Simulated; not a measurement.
# Ba2ReO6Cd, PBEsol: a self-consistent calculation at fixed positions

Program: an electronic-structure code (development build), plane waves with its own PAW datasets. The cell is a known structure type with other elements put in, at an estimated volume. It was generated, and needn't be a real material.

## Input

Lengths are in Å, energies in eV and positions fractional. Keys for the starting density, mixing and convergence are left out.

```yaml
crystal:
  lattice:
    - [0.0, 4.1585816, 4.1585816]
    - [4.1585816, 0.0, 4.1585816]
    - [4.1585816, 4.1585816, 0.0]
  atoms:
    - { symbol: Ba, position: [0.25, 0.25, 0.25] }
    - { symbol: Ba, position: [0.75, 0.75, 0.75] }
    - { symbol: Re, position: [0.0, 0.0, 0.0] }
    - { symbol: O, position: [0.7575, 0.2425, 0.2425] }
    - { symbol: O, position: [0.2425, 0.7575, 0.2425] }
    - { symbol: O, position: [0.2425, 0.7575, 0.7575] }
    - { symbol: O, position: [0.7575, 0.2425, 0.7575] }
    - { symbol: O, position: [0.2425, 0.2425, 0.7575] }
    - { symbol: O, position: [0.7575, 0.7575, 0.2425] }
    - { symbol: Cd, position: [0.5, 0.5, 0.5] }
kpoints:
  mp_grid: { grid: [4, 4, 4], shift: [0.0, 0.0, 0.0] }
magnetization:
  spin_polarized: false
scf:
  occupations: { method: gaussian, width: 0.1733 }
  lower_state_search: "off"
hamiltonian:
  pseudopotentials: { kind: paw }
  xc: pbesol
basis:
  ecutwfc: 420
```

## Result

- Free energy: -34016.8602 eV per cell, -3401.6860 eV per atom (its zero depends on the PAW datasets)
- Energy extrapolated to zero smearing: -34016.8056 eV per cell
- Valence electrons: 91
- k-points at the start of the run: 8
- Spin: not polarised

Electrons near each atom are the smooth valence density's integral over a sphere (radii in Å: Ba 1.40, Re 1.40, O 0.95, Cd 1.40). The spheres may overlap, only waves up to 11 Å⁻¹ are summed, and the values aren't ionic charges.

| Atom | Electrons |
|---|---|
| Ba 1 | 7.36 |
| Ba 2 | 7.36 |
| Re 3 | 13.94 |
| O 4 | 5.64 |
| O 5 | 5.64 |
| O 6 | 5.64 |
| O 7 | 5.64 |
| O 8 | 5.64 |
| O 9 | 5.64 |
| Cd 10 | 19.16 |

Long-wave Fourier components of the smooth valence density, as its integral over the cell times exp(-iG·r), in electrons:

| h k l | d, Å | Re | Im |
|---|---|---|---|
| 0 0 1 | 4.802 | -3.91 | 0.00 |
| 0 1 0 | 4.802 | -3.91 | 0.00 |
| 1 0 0 | 4.802 | -3.91 | 0.00 |
| 1 1 1 | 4.802 | -3.91 | 0.00 |
| 0 1 1 | 4.159 | 25.9 | 0.00 |
| 1 0 1 | 4.159 | 25.9 | 0.00 |
| 1 1 0 | 4.159 | 25.9 | 0.00 |
| 0 1 -1 | 2.941 | 18.9 | 0.00 |
| 1 0 -1 | 2.941 | 18.9 | 0.00 |
| 1 1 2 | 2.941 | 18.9 | 0.00 |
| 1 2 1 | 2.941 | 18.9 | 0.00 |
| 1 -1 0 | 2.941 | 18.9 | 0.00 |
| 2 1 1 | 2.941 | 18.9 | 0.00 |
| 0 1 2 | 2.508 | -5.69 | 0.00 |

This state isn't known to be the ground state.
